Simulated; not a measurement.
# Mo6S8SnGe, PBEsol: a self-consistent calculation at fixed positions

Program: an electronic-structure code (development build), plane waves with its own PAW datasets. The cell is a crystal's, with a point defect. It was generated, and needn't be a real material.

## Input

Lengths are in Å, energies in eV and positions fractional. Keys for the starting density, mixing and convergence are left out.

```yaml
crystal:
  lattice:
    - [6.569828, 0.134857, -0.030159]
    - [0.180716, 6.816771, -0.095986]
    - [0.016641, -0.047575, 6.645237]
  atoms:
    - { symbol: Mo, position: [0.228913, 0.551665, 0.4192] }
    - { symbol: Mo, position: [0.42302, 0.224727, 0.565584] }
    - { symbol: Mo, position: [0.564148, 0.427205, 0.240372] }
    - { symbol: Mo, position: [0.785061, 0.426606, 0.59729] }
    - { symbol: Mo, position: [0.580006, 0.779509, 0.427238] }
    - { symbol: Mo, position: [0.45019, 0.587262, 0.798764] }
    - { symbol: S, position: [0.726956, 0.117385, 0.392016] }
    - { symbol: S, position: [0.345656, 0.7555, 0.143715] }
    - { symbol: S, position: [0.1399, 0.361861, 0.737656] }
    - { symbol: S, position: [0.268169, 0.855674, 0.612401] }
    - { symbol: S, position: [0.602957, 0.260609, 0.884652] }
    - { symbol: S, position: [0.86922, 0.64014, 0.248752] }
    - { symbol: Sn, position: [0.985136, 0.002773, 0.999569] }
    - { symbol: S, position: [0.228612, 0.272388, 0.244164] }
    - { symbol: S, position: [0.762655, 0.731807, 0.734775] }
    - { symbol: Ge, position: [0.398881, 0.987557, 0.942883] }
kpoints:
  mp_grid: { grid: [3, 3, 3], shift: [0.0, 0.5, 0.5] }
magnetization:
  spin_polarized: false
scf:
  occupations: { method: fermi_dirac }
  lower_state_search: "off"
hamiltonian:
  pseudopotentials: { kind: paw }
  xc: pbesol
basis:
  ecutwfc: 420
```

## Result

- Free energy: -46674.0334 eV per cell, -2917.1271 eV per atom (its zero depends on the PAW datasets)
- Energy extrapolated to zero smearing: -46673.9483 eV per cell
- Valence electrons: 160
- k-points at the start of the run: 14
- Spin: not polarised

Electrons near each atom are the smooth valence density's integral over a sphere (radii in Å: Mo 1.40, S 1.32, Sn 1.40, Ge 1.40). The spheres may overlap, only waves up to 11 Å⁻¹ are summed, and the values aren't ionic charges.

| Atom | Electrons |
|---|---|
| Mo 1 | 13.01 |
| Mo 2 | 12.95 |
| Mo 3 | 12.81 |
| Mo 4 | 12.81 |
| Mo 5 | 12.95 |
| Mo 6 | 12.80 |
| S 7 | 5.47 |
| S 8 | 5.68 |
| S 9 | 5.47 |
| S 10 | 5.52 |
| S 11 | 5.55 |
| S 12 | 5.37 |
| Sn 13 | 12.00 |
| S 14 | 5.57 |
| S 15 | 5.64 |
| Ge 16 | 13.18 |

Long-wave Fourier components of the smooth valence density, as its integral over the cell times exp(-iG·r), in electrons:

| h k l | d, Å | Re | Im |
|---|---|---|---|
| 0 1 0 | 6.811 | -16.1 | 0.79 |
| 0 0 1 | 6.644 | -15.9 | 3.95 |
| 1 0 0 | 6.564 | -38.5 | -6.62 |
| 1 1 0 | 4.841 | 9.12 | -6.96 |
| 0 1 -1 | 4.807 | 24.5 | -1.63 |
| 0 1 1 | 4.707 | 30.6 | 5.83 |
| 1 0 -1 | 4.672 | 7.25 | -3.33 |
| 1 0 1 | 4.667 | 10.8 | -9.04 |
| 1 -1 0 | 4.619 | 7.02 | -4.12 |
| 1 1 -1 | 3.943 | 3.80 | -4.35 |
| 1 1 1 | 3.884 | 21.9 | -10.4 |
| 1 -1 1 | 3.817 | 11.6 | -9.36 |
| 1 -1 -1 | 3.769 | 2.21 | -1.49 |
| 0 2 0 | 3.405 | 10.3 | 3.22 |

This state isn't known to be the ground state.
